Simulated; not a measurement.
# SH5C, a composed functional: a self-consistent calculation at fixed positions

Program: an electronic-structure code (development build), plane waves with its own PAW datasets. The system is an isolated atom, molecule or cluster in a periodic box.

## Input

Lengths are in Å, energies in eV and positions fractional. Keys for the starting density, mixing and convergence are left out.

```yaml
crystal:
  lattice:
    - [13.253739, 0.0, 0.0]
    - [0.0, 12.758527, 0.0]
    - [0.0, 0.0, 11.345233]
  atoms:
    - { symbol: S, position: [0.534045351, 0.524398261, 0.498828278], spin: 0.5 }
    - { symbol: H, position: [0.633371575, 0.488106785, 0.495009666] }
    - { symbol: H, position: [0.511451544, 0.632790228, 0.510737244] }
    - { symbol: C, position: [0.428407369, 0.429491875, 0.484878703], spin: 0.5 }
    - { symbol: H, position: [0.407050848, 0.404827622, 0.569388076] }
    - { symbol: H, position: [0.366628425, 0.466882163, 0.436084054] }
    - { symbol: H, position: [0.451090075, 0.367209772, 0.430611924] }
kpoints:
  mp_grid: { grid: [1, 1, 1], shift: [0.0, 0.0, 0.0] }
magnetization:
  spin_polarized: true
scf:
  occupations: { method: gaussian, width: 0.0323 }
hamiltonian:
  pseudopotentials: { kind: paw }
  xc: { exchange: r2scan, correlation: pbe }
basis:
  ecutwfc: 500
```

## Result

- Free energy: -1235.1043 eV per cell, -176.4435 eV per atom (its zero depends on the PAW datasets)
- Energy extrapolated to zero smearing: -1235.1043 eV per cell
- Valence electrons: 15
- k-points at the start of the run: 1
- Spin: collinear
- Total spin moment of the cell: about 1.0 μB

Electrons near each atom are the smooth valence density's integral over a sphere (radii in Å: S 1.32, H 0.66, C 1.06). The spheres may overlap, only waves up to 11 Å⁻¹ are summed, and the values aren't ionic charges. The spin moments are the program's own, from other spheres that don't overlap.

| Atom | Electrons | Spin moment, μB |
|---|---|---|
| S 1 | 5.79 | 0.05 |
| H 2 | 0.72 | 0.11 |
| H 3 | 0.70 | 0.13 |
| C 4 | 4.56 | 0.04 |
| H 5 | 0.94 | 0.00 |
| H 6 | 0.86 | 0.00 |
| H 7 | 0.93 | 0.00 |

Long-wave Fourier components of the smooth valence density, as its integral over the cell times exp(-iG·r), in electrons:

| h k l | d, Å | Re | Im |
|---|---|---|---|
| 1 0 0 | 13.254 | -13.1 | -1.13 |
| 0 1 0 | 12.758 | -13.2 | -1.50 |
| 0 0 1 | 11.345 | -14.0 | -0.72 |
| 1 1 0 | 9.192 | 10.0 | 1.93 |
| 1 -1 0 | 9.192 | 13.0 | -0.32 |
| 1 0 1 | 8.619 | 12.0 | 1.61 |
| 1 0 -1 | 8.619 | 12.6 | 0.43 |
| 0 1 1 | 8.478 | 12.0 | 2.00 |
| 0 1 -1 | 8.478 | 12.7 | 0.74 |
| 1 1 1 | 7.142 | -8.82 | -2.16 |
| 1 1 -1 | 7.142 | -9.95 | -1.33 |
| 1 -1 1 | 7.142 | -12.2 | -0.29 |
| 1 -1 -1 | 7.142 | -12.1 | 0.89 |
| 2 0 0 | 6.627 | 8.63 | 1.87 |

This state isn't known to be the ground state.
